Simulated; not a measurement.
# ZnLiTb, PBE +U: a self-consistent calculation at fixed positions

Program: an electronic-structure code (development build), plane waves with its own PAW datasets. The cell is a known structure type with other elements put in, then strained and with its atoms displaced. It was generated, and needn't be a real material.

## Input

Lengths are in Å, energies in eV and positions fractional. Keys for the starting density, mixing and convergence are left out.

```yaml
crystal:
  lattice:
    - [-0.145828, 3.115364, 3.029549]
    - [3.13612, -0.205494, 3.089215]
    - [3.041946, 3.080856, -0.11132]
  atoms:
    - { symbol: Zn, position: [0.999759, 0.991075, 0.001285] }
    - { symbol: Li, position: [0.256269, 0.215186, 0.284165] }
    - { symbol: Tb, position: [0.49899, 0.514226, 0.488233] }
kpoints:
  mp_grid: { grid: [5, 5, 5], shift: [0.5, 0.5, 0.0] }
magnetization:
  spin_polarized: true
scf:
  occupations: { method: fermi_dirac }
hamiltonian:
  pseudopotentials: { kind: paw }
  xc: pbe
  hubbard:
    projectors: all-electron-ortho-atomic
    sites: [{ species: Tb, l: f, u: 7.41, j: 0.99 }]
basis:
  ecutwfc: 420
```

## Result

- Free energy: -13466.4878 eV per cell, -4488.8293 eV per atom (its zero depends on the PAW datasets)
- Energy extrapolated to zero smearing: -13466.4415 eV per cell
- Valence electrons: 34
- k-points at the start of the run: 63
- Spin: collinear
- Total spin moment of the cell: about 7.2 μB

Electrons near each atom are the smooth valence density's integral over a sphere (radii in Å: Zn 1.40, Li 1.40, Tb 1.40). The spheres may overlap, only waves up to 11 Å⁻¹ are summed, and the values aren't ionic charges. The spin moments are the program's own, from other spheres that don't overlap.

| Atom | Electrons | Spin moment, μB |
|---|---|---|
| Zn 1 | 11.23 | 0.07 |
| Li 2 | 3.09 | 0.13 |
| Tb 3 | 16.70 | 6.20 |

Eigenvalues of the Hubbard occupation matrices (spin up; spin down):

- Tb 3 4f: 1.00 1.00 1.00 1.00 1.00 1.00 1.00; 0.00 0.00 0.00 0.00 0.00 0.00 1.00

Long-wave Fourier components of the smooth valence density, as its integral over the cell times exp(-iG·r), in electrons:

| h k l | d, Å | Re | Im |
|---|---|---|---|
| 0 1 0 | 3.781 | -3.38 | -0.31 |
| 1 0 0 | 3.688 | -3.88 | -2.12 |
| 0 0 1 | 3.639 | -4.15 | -3.03 |
| 1 1 1 | 3.470 | -3.47 | 2.55 |
| 1 0 1 | 3.190 | 18.7 | 1.37 |
| 0 1 1 | 3.155 | 18.6 | 0.23 |
| 1 1 0 | 3.111 | 18.4 | -0.79 |
| 1 -1 0 | 2.334 | 17.7 | 0.09 |
| 0 1 -1 | 2.291 | 17.3 | -0.37 |
| 1 0 -1 | 2.237 | 17.2 | -0.26 |
| 1 2 1 | 2.194 | 16.8 | 0.14 |
| 2 1 1 | 2.168 | 16.7 | 0.20 |
| 1 1 2 | 2.163 | 16.6 | 0.45 |
| 1 -1 1 | 1.987 | -1.85 | -2.95 |

This state isn't known to be the ground state. An open f shell has many self-consistent states, and a run often ends in a higher one.
